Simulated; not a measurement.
# HSnGaCaTeClIr3Cu3, r2SCAN: a self-consistent calculation at fixed positions

Program: an electronic-structure code (development build), plane waves with its own PAW datasets. The cell is a stack of two films. It was generated, and needn't be a real material.

## Input

Lengths are in Å, energies in eV and positions fractional. Keys for the starting density, mixing and convergence are left out.

```yaml
crystal:
  lattice:
    - [4.86261, 0.018528, 0.011005]
    - [0.243625, -4.87194, -0.091454]
    - [0.022782, 0.180147, 9.886735]
  atoms:
    - { symbol: H, position: [0.588138, 0.431008, 0.055353] }
    - { symbol: Sn, position: [0.578493, 0.921546, 0.27829] }
    - { symbol: Ga, position: [0.573273, 0.090817, 0.055594] }
    - { symbol: Ca, position: [0.088391, 0.47775, 0.172509] }
    - { symbol: Te, position: [0.058422, 0.637895, 0.449984] }
    - { symbol: Cl, position: [0.399943, 0.985697, 0.64114] }
    - { symbol: Ir, position: [0.346144, 0.427087, 0.877336] }
    - { symbol: Ir, position: [0.812615, 0.37951, 0.57694] }
    - { symbol: Ir, position: [0.849581, 0.92123, 0.877467] }
    - { symbol: Cu, position: [0.053577, 0.206732, 0.756515] }
    - { symbol: Cu, position: [0.577871, 0.157477, 0.424151] }
    - { symbol: Cu, position: [0.635572, 0.62949, 0.754836] }
kpoints:
  mp_grid: { grid: [4, 4, 2], shift: [0.5, 0.5, 0.0] }
magnetization:
  spin_polarized: false
scf:
  occupations: { method: fermi_dirac }
  lower_state_search: "off"
hamiltonian:
  pseudopotentials: { kind: paw }
  xc: r2scan
basis:
  ecutwfc: 500
```

## Result

- Free energy: -75469.1707 eV per cell, -6289.0976 eV per atom (its zero depends on the PAW datasets)
- Energy extrapolated to zero smearing: -75469.0050 eV per cell
- Valence electrons: 169
- k-points at the start of the run: 16
- Spin: not polarised

Electrons near each atom are the smooth valence density's integral over a sphere (radii in Å: H 0.66, Sn 1.40, Ga 1.40, Ca 1.40, Te 1.40, Cl 1.28, Ir 1.40, Cu 1.40). The spheres may overlap, only waves up to 11 Å⁻¹ are summed, and the values aren't ionic charges.

| Atom | Electrons |
|---|---|
| H 1 | 0.63 |
| Sn 2 | 13.45 |
| Ga 3 | 12.52 |
| Ca 4 | 8.40 |
| Te 5 | 14.45 |
| Cl 6 | 6.29 |
| Ir 7 | 16.09 |
| Ir 8 | 16.56 |
| Ir 9 | 16.21 |
| Cu 10 | 19.65 |
| Cu 11 | 20.07 |
| Cu 12 | 19.66 |

Long-wave Fourier components of the smooth valence density, as its integral over the cell times exp(-iG·r), in electrons:

| h k l | d, Å | Re | Im |
|---|---|---|---|
| 0 0 1 | 9.882 | -10.1 | 33.1 |
| 0 0 2 | 4.941 | -11.6 | 24.9 |
| 0 1 0 | 4.870 | -0.07 | -19.2 |
| 1 0 0 | 4.857 | -11.1 | 26.6 |
| 0 1 -1 | 4.434 | 1.34 | 19.3 |
| 1 0 1 | 4.370 | -8.95 | 5.26 |
| 1 0 -1 | 4.348 | 0.24 | -24.0 |
| 0 1 1 | 4.306 | 12.9 | -10.9 |
| 0 1 -2 | 3.535 | 7.86 | -18.1 |
| 1 1 0 | 3.522 | -22.8 | 14.6 |
| 1 0 2 | 3.475 | -2.47 | -3.59 |
| 1 0 -2 | 3.453 | -4.80 | 8.48 |
| 0 1 2 | 3.406 | -3.39 | -1.39 |
| 1 -1 0 | 3.362 | -11.3 | 13.0 |

This state isn't known to be the ground state.
